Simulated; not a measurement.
# C8Sc6Pd2, PBE: a self-consistent calculation at fixed positions

Program: an electronic-structure code (development build), plane waves with its own PAW datasets. The cell is disordered. It was generated, and needn't be a real material.

## Input

Lengths are in Å, energies in eV and positions fractional. Keys for the starting density, mixing and convergence are left out.

```yaml
crystal:
  lattice:
    - [6.220476, 0.845329, 0.030421]
    - [-0.109744, 5.880654, -0.240803]
    - [0.035216, 0.379024, 5.228591]
  atoms:
    - { symbol: C, position: [0.97914, 0.875297, 0.964895] }
    - { symbol: C, position: [0.294075, 0.828922, 0.938356] }
    - { symbol: C, position: [0.149619, 0.857941, 0.207468] }
    - { symbol: C, position: [0.035396, 0.017982, 0.695821] }
    - { symbol: Sc, position: [0.078205, 0.335039, 0.312332] }
    - { symbol: Sc, position: [0.708076, 0.668043, 0.030911] }
    - { symbol: Sc, position: [0.313926, 0.700601, 0.549854] }
    - { symbol: Sc, position: [0.709552, 0.386529, 0.616202] }
    - { symbol: C, position: [0.951809, 0.709393, 0.325934] }
    - { symbol: C, position: [0.425533, 0.375719, 0.371623] }
    - { symbol: C, position: [0.044997, 0.549721, 0.943731] }
    - { symbol: C, position: [0.958263, 0.99461, 0.393342] }
    - { symbol: Pd, position: [0.363287, 0.481334, 0.0014] }
    - { symbol: Pd, position: [0.70582, 0.850679, 0.566634] }
    - { symbol: Sc, position: [0.449167, 0.035527, 0.209416] }
    - { symbol: Sc, position: [0.356681, 0.142865, 0.70509] }
kpoints:
  mp_grid: { grid: [3, 3, 4], shift: [0.5, 0.5, 0.5] }
magnetization:
  spin_polarized: false
scf:
  occupations: { method: fermi_dirac }
  lower_state_search: "off"
hamiltonian:
  pseudopotentials: { kind: paw }
  xc: pbe
basis:
  ecutwfc: 420
```

## Result

- Free energy: -28753.9801 eV per cell, -1797.1238 eV per atom (its zero depends on the PAW datasets)
- Energy extrapolated to zero smearing: -28753.8364 eV per cell
- Valence electrons: 134
- k-points at the start of the run: 18
- Spin: not polarised

Electrons near each atom are the smooth valence density's integral over a sphere (radii in Å: C 1.06, Sc 1.40, Pd 1.40). The spheres may overlap, only waves up to 11 Å⁻¹ are summed, and the values aren't ionic charges.

| Atom | Electrons |
|---|---|
| C 1 | 3.85 |
| C 2 | 3.95 |
| C 3 | 4.22 |
| C 4 | 3.84 |
| Sc 5 | 10.08 |
| Sc 6 | 10.13 |
| Sc 7 | 10.15 |
| Sc 8 | 9.74 |
| C 9 | 3.94 |
| C 10 | 3.93 |
| C 11 | 3.65 |
| C 12 | 4.00 |
| Pd 13 | 18.06 |
| Pd 14 | 17.77 |
| Sc 15 | 10.20 |
| Sc 16 | 10.18 |

Long-wave Fourier components of the smooth valence density, as its integral over the cell times exp(-iG·r), in electrons:

| h k l | d, Å | Re | Im |
|---|---|---|---|
| 1 0 0 | 6.234 | -15.2 | -9.19 |
| 0 1 0 | 5.845 | -4.27 | 14.3 |
| 0 0 1 | 5.239 | -5.95 | 0.51 |
| 1 1 0 | 4.532 | -10.4 | 8.18 |
| 1 0 1 | 4.046 | -10.5 | -22.2 |
| 1 -1 0 | 4.038 | 16.3 | 3.95 |
| 1 0 -1 | 3.976 | 3.21 | -7.68 |
| 0 1 1 | 3.959 | -19.0 | 3.29 |
| 0 1 -1 | 3.846 | -13.9 | -0.67 |
| 1 1 1 | 3.490 | 4.88 | 12.0 |
| 1 1 -1 | 3.369 | 2.60 | -1.94 |
| 1 -1 -1 | 3.212 | 2.90 | -8.65 |
| 1 -1 1 | 3.185 | 10.2 | -1.03 |
| 2 0 0 | 3.117 | -11.1 | 10.8 |

This state isn't known to be the ground state.
